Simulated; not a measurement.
# Sr2Mn3Se2O2, PBE +U: a self-consistent calculation at fixed positions

Program: an electronic-structure code (development build), plane waves with its own PAW datasets. The cell is a known structure type with other elements put in, at an estimated volume. It was generated, and needn't be a real material.

## Input

Lengths are in Å, energies in eV and positions fractional. Keys for the starting density, mixing and convergence are left out.

```yaml
crystal:
  lattice:
    - [0.0, 4.05619815, 0.0]
    - [4.05619815, 0.0, 0.0]
    - [2.02809908, 2.02809908, -9.42522829]
  atoms:
    - { symbol: Sr, position: [0.5921, 0.5921, 0.8158] }
    - { symbol: Sr, position: [0.4079, 0.4079, 0.1842] }
    - { symbol: Mn, position: [0.0, 0.0, 0.0], spin: 4.5 }
    - { symbol: Se, position: [0.171, 0.171, 0.658] }
    - { symbol: Se, position: [0.829, 0.829, 0.342] }
    - { symbol: Mn, position: [0.25, 0.75, 0.5], spin: 4.5 }
    - { symbol: Mn, position: [0.75, 0.25, 0.5], spin: 4.5 }
    - { symbol: O, position: [0.0, 0.5, 0.0] }
    - { symbol: O, position: [0.5, 0.0, 0.0] }
kpoints:
  mp_grid: { grid: [5, 5, 2], shift: [0.0, 0.0, 0.5] }
magnetization:
  spin_polarized: true
scf:
  occupations: { method: gaussian, width: 0.0927 }
hamiltonian:
  pseudopotentials: { kind: paw }
  xc: pbe
  hubbard:
    projectors: all-electron-ortho-atomic
    sites: [{ species: Mn, l: d, u_eff: 6.86 }]
    double_counting: amf
basis:
  ecutwfc: 420
```

## Result

- Free energy: -30878.2234 eV per cell, -3430.9137 eV per atom (its zero depends on the PAW datasets)
- Energy extrapolated to zero smearing: -30878.2234 eV per cell
- Valence electrons: 109
- k-points at the start of the run: 25 (the crystal's symmetry wasn't imposed)
- Spin: collinear
- Total spin moment of the cell: about 1.0 μB

Electrons near each atom are the smooth valence density's integral over a sphere (radii in Å: Sr 1.40, Mn 1.40, Se 1.40, O 0.95). The spheres may overlap, only waves up to 11 Å⁻¹ are summed, and the values aren't ionic charges. The spin moments are the program's own, from other spheres that don't overlap.

| Atom | Electrons | Spin moment, μB |
|---|---|---|
| Sr 1 | 8.09 | 0.00 |
| Sr 2 | 8.09 | 0.00 |
| Mn 3 | 14.56 | 0.76 |
| Se 4 | 15.29 | 0.01 |
| Se 5 | 15.29 | 0.01 |
| Mn 6 | 14.47 | 0.01 |
| Mn 7 | 14.47 | 0.01 |
| O 8 | 5.70 | 0.02 |
| O 9 | 5.70 | 0.02 |

Long-wave Fourier components of the smooth valence density, as its integral over the cell times exp(-iG·r), in electrons:

| h k l | d, Å | Re | Im |
|---|---|---|---|
| 0 0 1 | 9.425 | -12.1 | 0.00 |
| 0 0 2 | 4.713 | 28.7 | 0.00 |
| 0 1 1 | 3.965 | 13.7 | 0.00 |
| 1 0 1 | 3.965 | 13.7 | 0.00 |
| 0 1 0 | 3.965 | 13.7 | 0.00 |
| 1 0 0 | 3.965 | 13.7 | 0.00 |
| 0 1 2 | 3.408 | -10.7 | 0.00 |
| 1 0 2 | 3.408 | -10.8 | 0.00 |
| 0 1 -1 | 3.408 | -10.8 | 0.00 |
| 1 0 -1 | 3.408 | -10.7 | 0.00 |
| 0 0 3 | 3.142 | 11.5 | 0.00 |
| 1 1 1 | 2.868 | 10.7 | 0.00 |
| 1 -1 0 | 2.868 | 10.8 | 0.00 |
| 0 1 3 | 2.761 | 30.5 | 0.00 |

This state isn't known to be the ground state.
